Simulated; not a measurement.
# I4K2Pd, PBE: a self-consistent calculation at fixed positions

Program: an electronic-structure code (development build), plane waves with its own PAW datasets. The cell is a known structure type with other elements put in, then strained and with its atoms displaced. It was generated, and needn't be a real material.

## Input

Lengths are in Å, energies in eV and positions fractional. Keys for the starting density, mixing and convergence are left out.

```yaml
crystal:
  lattice:
    - [7.723066, -0.067883, -0.118141]
    - [-0.067883, 7.506136, 0.040407]
    - [-0.068601, 0.023463, 4.375834]
  atoms:
    - { symbol: I, position: [0.235504, 0.230803, 0.996566] }
    - { symbol: I, position: [0.768893, 0.257397, 0.068531] }
    - { symbol: I, position: [0.754609, 0.784407, 0.02324] }
    - { symbol: I, position: [0.223264, 0.729869, 0.030382] }
    - { symbol: K, position: [0.017377, 0.514681, 0.553587] }
    - { symbol: K, position: [0.48194, 0.98015, 0.48698] }
    - { symbol: Pd, position: [0.981278, 0.99557, 0.011643] }
kpoints:
  mp_grid: { grid: [3, 3, 4], shift: [0.5, 0.5, 0.5] }
magnetization:
  spin_polarized: false
scf:
  occupations: { method: fermi_dirac }
  lower_state_search: "off"
hamiltonian:
  pseudopotentials: { kind: paw }
  xc: pbe
basis:
  ecutwfc: 420
```

## Result

- Free energy: -40105.5723 eV per cell, -5729.3675 eV per atom (its zero depends on the PAW datasets)
- Energy extrapolated to zero smearing: -40105.5688 eV per cell
- Valence electrons: 104
- k-points at the start of the run: 18
- Spin: not polarised

Electrons near each atom are the smooth valence density's integral over a sphere (radii in Å: I 1.40, K 1.40, Pd 1.40). The spheres may overlap, only waves up to 11 Å⁻¹ are summed, and the values aren't ionic charges.

| Atom | Electrons |
|---|---|
| I 1 | 15.16 |
| I 2 | 15.13 |
| I 3 | 15.29 |
| I 4 | 15.16 |
| K 5 | 7.88 |
| K 6 | 7.85 |
| Pd 7 | 17.47 |

Long-wave Fourier components of the smooth valence density, as its integral over the cell times exp(-iG·r), in electrons:

| h k l | d, Å | Re | Im |
|---|---|---|---|
| 1 0 0 | 7.719 | 23.0 | 0.35 |
| 0 1 0 | 7.505 | 19.2 | 1.80 |
| 1 -1 0 | 5.429 | 0.86 | 4.27 |
| 1 1 0 | 5.334 | 1.22 | 4.24 |
| 0 0 1 | 4.374 | 52.2 | -8.94 |
| 2 0 0 | 3.860 | -22.4 | 0.58 |
| 1 0 -1 | 3.857 | 13.5 | 1.51 |
| 0 1 1 | 3.796 | 14.3 | -3.70 |
| 0 1 -1 | 3.762 | 16.0 | 2.90 |
| 1 0 1 | 3.756 | 23.3 | 2.44 |
| 0 2 0 | 3.752 | -21.0 | 1.41 |
| 2 -1 0 | 3.457 | 6.98 | 3.81 |
| 1 -1 -1 | 3.456 | 23.9 | -0.15 |
| 2 1 0 | 3.408 | 14.0 | 7.60 |

This state isn't known to be the ground state.
